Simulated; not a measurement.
# Sb2Rh2, r2SCAN: a self-consistent calculation at fixed positions

Program: an electronic-structure code (development build), plane waves with its own PAW datasets. The cell is a known structure type with other elements put in, then strained and with its atoms displaced. It was generated, and needn't be a real material.

## Input

Lengths are in Å, energies in eV and positions fractional. Keys for the starting density, mixing and convergence are left out.

```yaml
crystal:
  lattice:
    - [2.188263, 3.595402, -0.047174]
    - [-1.914004, 3.437058, 0.128773]
    - [-0.241387, 0.064633, 5.582518]
  atoms:
    - { symbol: Sb, position: [0.380182, 0.303527, 0.264903] }
    - { symbol: Sb, position: [0.633102, 0.672388, 0.762289] }
    - { symbol: Rh, position: [0.971414, 0.006495, 0.003977] }
    - { symbol: Rh, position: [0.045165, 0.931551, 0.500817] }
kpoints:
  mp_grid: { grid: [5, 5, 3], shift: [0.5, 0.5, 0.5] }
magnetization:
  spin_polarized: false
scf:
  occupations: { method: fermi_dirac }
  lower_state_search: "off"
hamiltonian:
  pseudopotentials: { kind: paw }
  xc: r2scan
basis:
  ecutwfc: 500
```

## Result

- Free energy: -25830.4679 eV per cell, -6457.6170 eV per atom (its zero depends on the PAW datasets)
- Energy extrapolated to zero smearing: -25830.4362 eV per cell
- Valence electrons: 64
- k-points at the start of the run: 38
- Spin: not polarised

Electrons near each atom are the smooth valence density's integral over a sphere (radii in Å: Sb 1.40, Rh 1.40). The spheres may overlap, only waves up to 11 Å⁻¹ are summed, and the values aren't ionic charges.

| Atom | Electrons |
|---|---|
| Sb 1 | 13.16 |
| Sb 2 | 13.19 |
| Rh 3 | 16.40 |
| Rh 4 | 16.42 |

Long-wave Fourier components of the smooth valence density, as its integral over the cell times exp(-iG·r), in electrons:

| h k l | d, Å | Re | Im |
|---|---|---|---|
| 0 0 1 | 5.566 | -0.21 | -0.27 |
| 1 0 0 | 3.655 | 9.75 | -0.66 |
| 1 1 0 | 3.507 | 16.4 | 3.19 |
| 0 1 0 | 3.412 | 14.8 | 3.86 |
| 1 0 -1 | 3.149 | 13.4 | 5.99 |
| 0 1 1 | 3.029 | -15.3 | -5.07 |
| 1 1 1 | 3.006 | 16.5 | -1.13 |
| 1 0 1 | 2.970 | -11.9 | 6.32 |
| 1 1 -1 | 2.930 | -15.9 | -1.78 |
| 0 1 -1 | 2.803 | 16.0 | -2.03 |
| 0 0 2 | 2.783 | 3.78 | 2.25 |
| 1 0 -2 | 2.285 | 24.9 | 0.82 |
| 0 1 2 | 2.255 | 20.7 | 1.96 |
| 1 1 2 | 2.211 | 20.0 | 1.10 |

This state isn't known to be the ground state.
